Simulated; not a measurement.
# IPH2, RPBE with spin-orbit coupling: a self-consistent calculation at fixed positions

Program: an electronic-structure code (development build), plane waves with its own PAW datasets. The cell is a known structure type with other elements put in, then strained and with its atoms displaced. It was generated, and needn't be a real material.

## Input

Lengths are in Å, energies in eV and positions fractional. Keys for the starting density, mixing and convergence are left out.

```yaml
crystal:
  lattice:
    - [1.833098, 3.154365, -0.002657]
    - [-1.811526, 3.14191, -0.012789]
    - [0.010381, -2.114224, 6.260674]
  atoms:
    - { symbol: I, position: [0.988715, 0.988343, 0.950065] }
    - { symbol: P, position: [0.475002, 0.475835, 0.524188] }
    - { symbol: H, position: [0.259585, 0.250439, 0.695861] }
    - { symbol: H, position: [0.798443, 0.830214, 0.341396] }
kpoints:
  mp_grid: { grid: [6, 6, 3], shift: [0.5, 0.0, 0.5] }
magnetization:
  noncollinear: true
  spin_orbit: true
scf:
  occupations: { method: fermi_dirac }
hamiltonian:
  pseudopotentials: { kind: paw_fr }
  xc: rpbe
basis:
  ecutwfc: 420
```

## Result

- Free energy: -8311.4571 eV per cell, -2077.8643 eV per atom (its zero depends on the PAW datasets)
- Energy extrapolated to zero smearing: -8311.4161 eV per cell
- Valence electrons: 24
- k-points at the start of the run: 54
- Spin: spinor wavefunctions, with every site's spin moment under 0.01 μB

Electrons near each atom are the smooth valence density's integral over a sphere (radii in Å: I 1.40, P 1.39, H 0.66). The spheres may overlap, only waves up to 11 Å⁻¹ are summed, and the values aren't ionic charges.

| Atom | Electrons |
|---|---|
| I 1 | 14.95 |
| P 2 | 3.79 |
| H 3 | 0.49 |
| H 4 | 0.49 |

Long-wave Fourier components of the smooth valence density, as its integral over the cell times exp(-iG·r), in electrons:

| h k l | d, Å | Re | Im |
|---|---|---|---|
| 0 0 1 | 6.255 | 9.48 | 5.23 |
| 0 0 2 | 3.128 | 9.41 | 5.78 |
| 1 0 0 | 3.121 | 8.79 | 0.44 |
| 1 1 -1 | 3.107 | 8.79 | -2.59 |
| 0 1 0 | 3.098 | 8.92 | 0.42 |
| 1 0 -1 | 2.996 | 10.2 | -1.83 |
| 0 1 -1 | 2.988 | 10.1 | -1.72 |
| 1 1 0 | 2.980 | 10.4 | 2.43 |
| 1 0 1 | 2.626 | 10.2 | 3.05 |
| 1 1 -2 | 2.620 | 9.64 | -3.72 |
| 0 1 1 | 2.603 | 9.94 | 2.99 |
| 0 1 -2 | 2.419 | 6.81 | -4.74 |
| 1 0 -2 | 2.416 | 6.89 | -4.70 |
| 1 1 1 | 2.406 | 7.10 | 3.06 |

This state isn't known to be the ground state.
